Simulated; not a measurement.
# Pd3Tl3Dy3, PBE: a self-consistent calculation at fixed positions

Program: an electronic-structure code (development build), plane waves with its own PAW datasets. The cell matches entry 1524359 of the Crystallography Open Database, at 0.982 times its volume per atom.

## Input

Lengths are in Å, energies in eV and positions fractional. Keys for the starting density, mixing and convergence are left out.

```yaml
crystal:
  lattice:
    - [7.673689, 0.0, 0.0]
    - [-3.836845, 6.645614, 0.0]
    - [0.0, 0.0, 3.707624]
  atoms:
    - { symbol: Pd, position: [0.0, 0.0, 0.5] }
    - { symbol: Pd, position: [0.3333, 0.6667, 0.0] }
    - { symbol: Pd, position: [0.6667, 0.3333, 0.0] }
    - { symbol: Tl, position: [0.245, 0.0, 0.0] }
    - { symbol: Tl, position: [0.755, 0.755, 0.0] }
    - { symbol: Tl, position: [0.0, 0.245, 0.0] }
    - { symbol: Dy, position: [0.585, 0.0, 0.5] }
    - { symbol: Dy, position: [0.415, 0.415, 0.5] }
    - { symbol: Dy, position: [0.0, 0.585, 0.5] }
kpoints:
  mp_grid: { grid: [3, 3, 5], shift: [0.0, 0.0, 0.0] }
magnetization:
  spin_polarized: false
scf:
  occupations: { method: fermi_dirac }
  lower_state_search: "off"
hamiltonian:
  pseudopotentials: { kind: paw }
  xc: pbe
basis:
  ecutwfc: 420
```

## Result

- Free energy: -87061.2461 eV per cell, -9673.4718 eV per atom (its zero depends on the PAW datasets)
- Energy extrapolated to zero smearing: -87060.0829 eV per cell
- Valence electrons: 153
- k-points at the start of the run: 12
- Spin: not polarised

Electrons near each atom are the smooth valence density's integral over a sphere (radii in Å: Pd 1.40, Tl 1.40, Dy 1.40). The spheres may overlap, only waves up to 11 Å⁻¹ are summed, and the values aren't ionic charges.

| Atom | Electrons |
|---|---|
| Pd 1 | 17.64 |
| Pd 2 | 17.37 |
| Pd 3 | 17.37 |
| Tl 4 | 11.52 |
| Tl 5 | 11.52 |
| Tl 6 | 11.52 |
| Dy 7 | 17.95 |
| Dy 8 | 17.95 |
| Dy 9 | 17.95 |

Long-wave Fourier components of the smooth valence density, as its integral over the cell times exp(-iG·r), in electrons:

| h k l | d, Å | Re | Im |
|---|---|---|---|
| 0 1 0 | 6.646 | -0.94 | 0.00 |
| 1 0 0 | 6.646 | -0.94 | 0.00 |
| 1 -1 0 | 6.646 | -0.96 | 0.00 |
| 1 1 0 | 3.837 | 14.8 | 11.1 |
| 1 -2 0 | 3.837 | 14.8 | 11.1 |
| 2 -1 0 | 3.837 | 14.8 | -11.1 |
| 0 0 1 | 3.708 | -4.60 | 0.00 |
| 0 2 0 | 3.323 | 19.0 | 0.00 |
| 2 0 0 | 3.323 | 19.0 | 0.00 |
| 2 -2 0 | 3.323 | 19.0 | 0.00 |
| 0 1 1 | 3.238 | -7.22 | 0.00 |
| 0 1 -1 | 3.238 | -7.22 | 0.00 |
| 1 0 1 | 3.238 | -7.22 | 0.00 |
| 1 0 -1 | 3.238 | -7.22 | 0.00 |

This state isn't known to be the ground state.
